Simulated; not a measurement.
# Ni2Al2, r2SCAN: a self-consistent calculation at fixed positions

Program: an electronic-structure code (development build), plane waves with its own PAW datasets. The cell is a known structure type with other elements put in, at an estimated volume. It was generated, and needn't be a real material.

## Input

Lengths are in Å, energies in eV and positions fractional. Keys for the starting density, mixing and convergence are left out.

```yaml
crystal:
  lattice:
    - [2.860151, 0.0, 0.0]
    - [0.0, 2.860151, 0.0]
    - [0.0, 0.0, 5.720302]
  atoms:
    - { symbol: Ni, position: [0.5, 0.5, 0.25] }
    - { symbol: Ni, position: [0.5, 0.5, 0.75] }
    - { symbol: Al, position: [0.0, 0.0, 0.0] }
    - { symbol: Al, position: [0.0, 0.0, 0.5] }
kpoints:
  mp_grid: { grid: [6, 6, 3], shift: [0.5, 0.5, 0.5] }
magnetization:
  spin_polarized: false
scf:
  occupations: { method: fermi_dirac }
hamiltonian:
  pseudopotentials: { kind: paw }
  xc: r2scan
basis:
  ecutwfc: 500
```

## Result

- Free energy: -12774.1433 eV per cell, -3193.5358 eV per atom (its zero depends on the PAW datasets)
- Energy extrapolated to zero smearing: -12774.1122 eV per cell
- Valence electrons: 42
- k-points at the start of the run: 12
- Spin: not polarised

Electrons near each atom are the smooth valence density's integral over a sphere (radii in Å: Ni 1.38, Al 1.40). The spheres may overlap, only waves up to 11 Å⁻¹ are summed, and the values aren't ionic charges.

| Atom | Electrons |
|---|---|
| Ni 1 | 18.01 |
| Ni 2 | 18.01 |
| Al 3 | 2.54 |
| Al 4 | 2.54 |

Long-wave Fourier components of the smooth valence density, as its integral over the cell times exp(-iG·r), in electrons:

| h k l | d, Å | Re | Im |
|---|---|---|---|
| 0 0 2 | 2.860 | -25.9 | 0.00 |
| 0 1 0 | 2.860 | -25.9 | 0.00 |
| 1 0 0 | 2.860 | -25.9 | 0.00 |
| 0 1 2 | 2.022 | 20.8 | 0.00 |
| 0 1 -2 | 2.022 | 20.8 | 0.00 |
| 1 0 2 | 2.022 | 20.8 | 0.00 |
| 1 0 -2 | 2.022 | 20.8 | 0.00 |
| 1 1 0 | 2.022 | 20.8 | 0.00 |
| 1 -1 0 | 2.022 | 20.8 | 0.00 |
| 1 1 2 | 1.651 | -17.8 | 0.00 |
| 1 1 -2 | 1.651 | -17.8 | 0.00 |
| 1 -1 2 | 1.651 | -17.8 | 0.00 |
| 1 -1 -2 | 1.651 | -17.8 | 0.00 |
| 0 0 4 | 1.430 | 14.6 | 0.00 |

This state isn't known to be the ground state.
